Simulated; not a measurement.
# Fe2Ge5La, LDA: a self-consistent calculation at fixed positions

Program: an electronic-structure code (development build), plane waves with its own PAW datasets. The system is an isolated atom, molecule or cluster in a periodic box.

## Input

Lengths are in Å, energies in eV and positions fractional. Keys for the starting density, mixing and convergence are left out.

```yaml
crystal:
  lattice:
    - [15.609434, 0.0, 0.0]
    - [0.0, 13.127459, 0.0]
    - [0.0, 0.0, 13.899599]
  atoms:
    - { symbol: Fe, position: [0.448631312, 0.491340049, 0.501059479], spin: 0.0 }
    - { symbol: Ge, position: [0.556146913, 0.409112677, 0.451591924] }
    - { symbol: Ge, position: [0.47663159, 0.636200205, 0.564055445] }
    - { symbol: Ge, position: [0.305953878, 0.465259562, 0.516615882] }
    - { symbol: Ge, position: [0.438457263, 0.363799795, 0.607896608] }
    - { symbol: Ge, position: [0.422239155, 0.50196967, 0.343590249] }
    - { symbol: La, position: [0.610087545, 0.499673309, 0.656409751] }
    - { symbol: Fe, position: [0.694046122, 0.447345064, 0.442669761], spin: -1.46 }
kpoints:
  mp_grid: { grid: [1, 1, 1], shift: [0.0, 0.0, 0.0] }
magnetization:
  spin_polarized: true
scf:
  occupations: { method: fermi_dirac }
  lower_state_search: "off"
hamiltonian:
  pseudopotentials: { kind: paw }
  xc: lda
total_charge: 1
basis:
  ecutwfc: 420
```

## Result

- Free energy: -35978.0717 eV per cell, -4497.2590 eV per atom (its zero depends on the PAW datasets)
- Valence electrons: 112
- Spin: collinear
- Total spin moment of the cell: about -1.5 μB

Electrons near each atom are the smooth valence density's integral over a sphere (radii in Å: Fe 1.40, Ge 1.40, La 1.40). The spheres may overlap, only waves up to 11 Å⁻¹ are summed, and the values aren't ionic charges. The spin moments are the program's own, from other spheres that don't overlap.

| Atom | Electrons | Spin moment, μB |
|---|---|---|
| Fe 1 | 16.70 | 0.64 |
| Ge 2 | 13.19 | 0.04 |
| Ge 3 | 12.85 | -0.02 |
| Ge 4 | 12.64 | 0.01 |
| Ge 5 | 12.76 | 0.04 |
| Ge 6 | 12.65 | -0.01 |
| La 7 | 8.16 | 0.20 |
| Fe 8 | 15.13 | -2.61 |

Long-wave Fourier components of the smooth valence density, as its integral over the cell times exp(-iG·r), in electrons:

| h k l | d, Å | Re | Im |
|---|---|---|---|
| 1 0 0 | 15.609 | -84.2 | -5.72 |
| 0 0 1 | 13.900 | -93.3 | 2.77 |
| 0 1 0 | 13.127 | -96.3 | -16.1 |
| 1 0 1 | 10.381 | 70.7 | 1.01 |
| 1 0 -1 | 10.381 | 67.4 | 9.43 |
| 1 1 0 | 10.047 | 72.7 | 14.1 |
| 1 -1 0 | 10.047 | 68.8 | -5.01 |
| 0 1 1 | 9.544 | 79.2 | 15.1 |
| 0 1 -1 | 9.544 | 81.2 | 12.4 |
| 1 1 1 | 8.143 | -59.5 | -16.4 |
| 1 1 -1 | 8.143 | -60.6 | -7.89 |
| 1 -1 1 | 8.143 | -55.9 | 7.99 |
| 1 -1 -1 | 8.143 | -55.3 | -1.26 |
| 2 0 0 | 7.805 | 31.9 | 14.2 |

This state isn't known to be the ground state.
